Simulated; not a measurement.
# K4OBr2, r2SCAN: a self-consistent calculation at fixed positions

Program: an electronic-structure code (development build), plane waves with its own PAW datasets. The cell is strained, with displaced atoms. It was generated, and needn't be a real material.

## Input

Lengths are in Å, energies in eV and positions fractional. Keys for the starting density, mixing and convergence are left out.

```yaml
crystal:
  lattice:
    - [0.034172, 5.252265, -0.010447]
    - [5.254873, 0.034172, -0.012026]
    - [2.663837, 2.659997, -8.112719]
  atoms:
    - { symbol: K, position: [0.51448, 0.990478, 0.978346] }
    - { symbol: K, position: [0.004811, 0.493161, 0.981745] }
    - { symbol: K, position: [0.144877, 0.145571, 0.695287] }
    - { symbol: K, position: [0.855967, 0.8511, 0.312287] }
    - { symbol: O, position: [0.982597, 0.003298, 0.002328] }
    - { symbol: Br, position: [0.372162, 0.358696, 0.278434] }
    - { symbol: Br, position: [0.643941, 0.642358, 0.708052] }
kpoints:
  mp_grid: { grid: [4, 4, 3], shift: [0.5, 0.5, 0.0] }
magnetization:
  spin_polarized: false
scf:
  occupations: { method: fermi_dirac, width: 0.048 }
  lower_state_search: "off"
hamiltonian:
  pseudopotentials: { kind: paw }
  xc: r2scan
basis:
  ecutwfc: 500
```

## Result

- Free energy: -12333.0012 eV per cell, -1761.8573 eV per atom (its zero depends on the PAW datasets)
- Energy extrapolated to zero smearing: -12333.0012 eV per cell
- Valence electrons: 56
- k-points at the start of the run: 24
- Spin: not polarised

Electrons near each atom are the smooth valence density's integral over a sphere (radii in Å: K 1.40, O 0.95, Br 1.40). The spheres may overlap, only waves up to 11 Å⁻¹ are summed, and the values aren't ionic charges.

| Atom | Electrons |
|---|---|
| K 1 | 7.89 |
| K 2 | 7.89 |
| K 3 | 7.86 |
| K 4 | 7.85 |
| O 5 | 5.61 |
| Br 6 | 6.09 |
| Br 7 | 6.11 |

Long-wave Fourier components of the smooth valence density, as its integral over the cell times exp(-iG·r), in electrons:

| h k l | d, Å | Re | Im |
|---|---|---|---|
| 0 0 1 | 8.101 | 13.6 | 1.88 |
| 0 1 1 | 5.005 | 6.69 | -0.28 |
| 1 0 1 | 5.002 | 6.80 | 0.70 |
| 0 1 0 | 4.992 | 7.66 | 0.11 |
| 1 0 0 | 4.990 | 7.55 | 1.38 |
| 0 0 2 | 4.051 | 0.56 | 2.78 |
| 0 1 2 | 3.775 | 0.92 | 1.13 |
| 1 0 2 | 3.773 | 1.12 | 1.38 |
| 1 0 -1 | 3.758 | 1.18 | 0.23 |
| 0 1 -1 | 3.757 | 1.23 | -0.78 |
| 1 1 1 | 3.739 | 13.6 | -1.28 |
| 1 -1 0 | 3.691 | 13.4 | 1.46 |
| 1 1 2 | 3.403 | -12.9 | -2.24 |
| 1 1 0 | 3.387 | -10.3 | 0.60 |

This state isn't known to be the ground state.
